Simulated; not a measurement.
# Ni2Si2Yb, PBE: a self-consistent calculation at fixed positions

Program: an electronic-structure code (development build), plane waves with its own PAW datasets. The cell is strained, with displaced atoms. It was generated, and needn't be a real material.

## Input

Lengths are in Å, energies in eV and positions fractional. Keys for the starting density, mixing and convergence are left out.

```yaml
crystal:
  lattice:
    - [0.001541, 3.93157, -0.002487]
    - [3.936422, 0.001541, -0.000715]
    - [1.969854, 1.969589, -4.807699]
  atoms:
    - { symbol: Ni, position: [0.732286, 0.187949, 0.51837] }
    - { symbol: Ni, position: [0.171055, 0.718592, 0.57034] }
    - { symbol: Si, position: [0.431553, 0.322487, 0.272812] }
    - { symbol: Si, position: [0.573405, 0.599393, 0.78936] }
    - { symbol: Yb, position: [0.009961, 0.052123, 0.98841] }
kpoints:
  mp_grid: { grid: [5, 5, 4], shift: [0.5, 0.5, 0.0] }
magnetization:
  spin_polarized: false
scf:
  occupations: { method: fermi_dirac }
  lower_state_search: "off"
hamiltonian:
  pseudopotentials: { kind: paw }
  xc: pbe
basis:
  ecutwfc: 420
```

## Result

- Free energy: -26748.5370 eV per cell, -5349.7074 eV per atom (its zero depends on the PAW datasets)
- Energy extrapolated to zero smearing: -26748.4425 eV per cell
- Valence electrons: 68
- k-points at the start of the run: 51
- Spin: not polarised

Electrons near each atom are the smooth valence density's integral over a sphere (radii in Å: Ni 1.38, Si 1.40, Yb 1.40). The spheres may overlap, only waves up to 11 Å⁻¹ are summed, and the values aren't ionic charges.

| Atom | Electrons |
|---|---|
| Ni 1 | 18.11 |
| Ni 2 | 18.05 |
| Si 3 | 3.88 |
| Si 4 | 3.97 |
| Yb 5 | 22.19 |

Long-wave Fourier components of the smooth valence density, as its integral over the cell times exp(-iG·r), in electrons:

| h k l | d, Å | Re | Im |
|---|---|---|---|
| 0 0 1 | 4.806 | -9.92 | 10.1 |
| 0 1 1 | 3.643 | 7.23 | -4.89 |
| 0 1 0 | 3.642 | 17.8 | -5.60 |
| 1 0 1 | 3.641 | 15.8 | 0.49 |
| 1 0 0 | 3.637 | 20.5 | 0.62 |
| 1 1 1 | 2.783 | -8.32 | -13.1 |
| 1 -1 0 | 2.781 | -8.58 | 3.40 |
| 0 1 2 | 2.485 | 24.5 | -5.36 |
| 1 0 2 | 2.485 | 12.0 | 1.65 |
| 0 1 -1 | 2.485 | 15.4 | -4.41 |
| 1 0 -1 | 2.482 | 7.50 | -6.62 |
| 1 1 2 | 2.409 | 36.9 | -2.39 |
| 1 -1 1 | 2.408 | 35.9 | -1.46 |
| 1 1 0 | 2.407 | 32.9 | 8.21 |

This state isn't known to be the ground state.
